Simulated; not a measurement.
# Nb4Pt4Be4, RPBE: a self-consistent calculation at fixed positions

Program: an electronic-structure code (development build), plane waves with its own PAW datasets. The cell is a known structure type with other elements put in, at an estimated volume. It was generated, and needn't be a real material.

## Input

Lengths are in Å, energies in eV and positions fractional. Keys for the starting density, mixing and convergence are left out.

```yaml
crystal:
  lattice:
    - [6.15066, 0.0, 0.0]
    - [0.0, 3.661998, 0.0]
    - [0.0, 0.0, 7.057285]
  atoms:
    - { symbol: Nb, position: [0.0264, 0.25, 0.1687] }
    - { symbol: Nb, position: [0.4736, 0.75, 0.6687] }
    - { symbol: Nb, position: [0.5264, 0.25, 0.3313] }
    - { symbol: Nb, position: [0.9736, 0.75, 0.8313] }
    - { symbol: Pt, position: [0.1506, 0.25, 0.5637] }
    - { symbol: Pt, position: [0.3494, 0.75, 0.0637] }
    - { symbol: Pt, position: [0.6506, 0.25, 0.9363] }
    - { symbol: Pt, position: [0.8494, 0.75, 0.4363] }
    - { symbol: Be, position: [0.7706, 0.25, 0.6308] }
    - { symbol: Be, position: [0.7294, 0.75, 0.1308] }
    - { symbol: Be, position: [0.2706, 0.25, 0.8692] }
    - { symbol: Be, position: [0.2294, 0.75, 0.3692] }
kpoints:
  mp_grid: { grid: [3, 5, 3], shift: [0.0, 0.0, 0.5] }
magnetization:
  spin_polarized: false
scf:
  occupations: { method: fermi_dirac }
  lower_state_search: "off"
hamiltonian:
  pseudopotentials: { kind: paw }
  xc: rpbe
basis:
  ecutwfc: 420
```

## Result

- Free energy: -68765.5835 eV per cell, -5730.4653 eV per atom (its zero depends on the PAW datasets)
- Energy extrapolated to zero smearing: -68765.4418 eV per cell
- Valence electrons: 132
- k-points at the start of the run: 12
- Spin: not polarised

Electrons near each atom are the smooth valence density's integral over a sphere (radii in Å: Nb 1.40, Pt 1.40, Be 1.31). The spheres may overlap, only waves up to 11 Å⁻¹ are summed, and the values aren't ionic charges.

| Atom | Electrons |
|---|---|
| Nb 1 | 11.38 |
| Nb 2 | 11.38 |
| Nb 3 | 11.38 |
| Nb 4 | 11.38 |
| Pt 5 | 17.35 |
| Pt 6 | 17.35 |
| Pt 7 | 17.35 |
| Pt 8 | 17.35 |
| Be 9 | 2.68 |
| Be 10 | 2.68 |
| Be 11 | 2.68 |
| Be 12 | 2.68 |

Long-wave Fourier components of the smooth valence density, as its integral over the cell times exp(-iG·r), in electrons:

| h k l | d, Å | Re | Im |
|---|---|---|---|
| 1 0 1 | 4.637 | -12.7 | 0.00 |
| 1 0 -1 | 4.637 | -12.7 | 0.00 |
| 0 0 2 | 3.529 | 17.6 | 0.00 |
| 0 1 1 | 3.251 | -5.27 | 0.00 |
| 0 1 -1 | 3.251 | 5.27 | 0.00 |
| 2 0 0 | 3.075 | 9.54 | 0.00 |
| 1 0 2 | 3.061 | -27.0 | 0.00 |
| 1 0 -2 | 3.061 | 27.0 | 0.00 |
| 1 1 1 | 2.874 | 27.4 | 0.00 |
| 1 1 -1 | 2.874 | 27.4 | 0.00 |
| 1 -1 1 | 2.874 | -27.4 | 0.00 |
| 1 -1 -1 | 2.874 | -27.4 | 0.00 |
| 2 0 1 | 2.819 | 7.55 | 0.00 |
| 2 0 -1 | 2.819 | -7.55 | 0.00 |

This state isn't known to be the ground state.
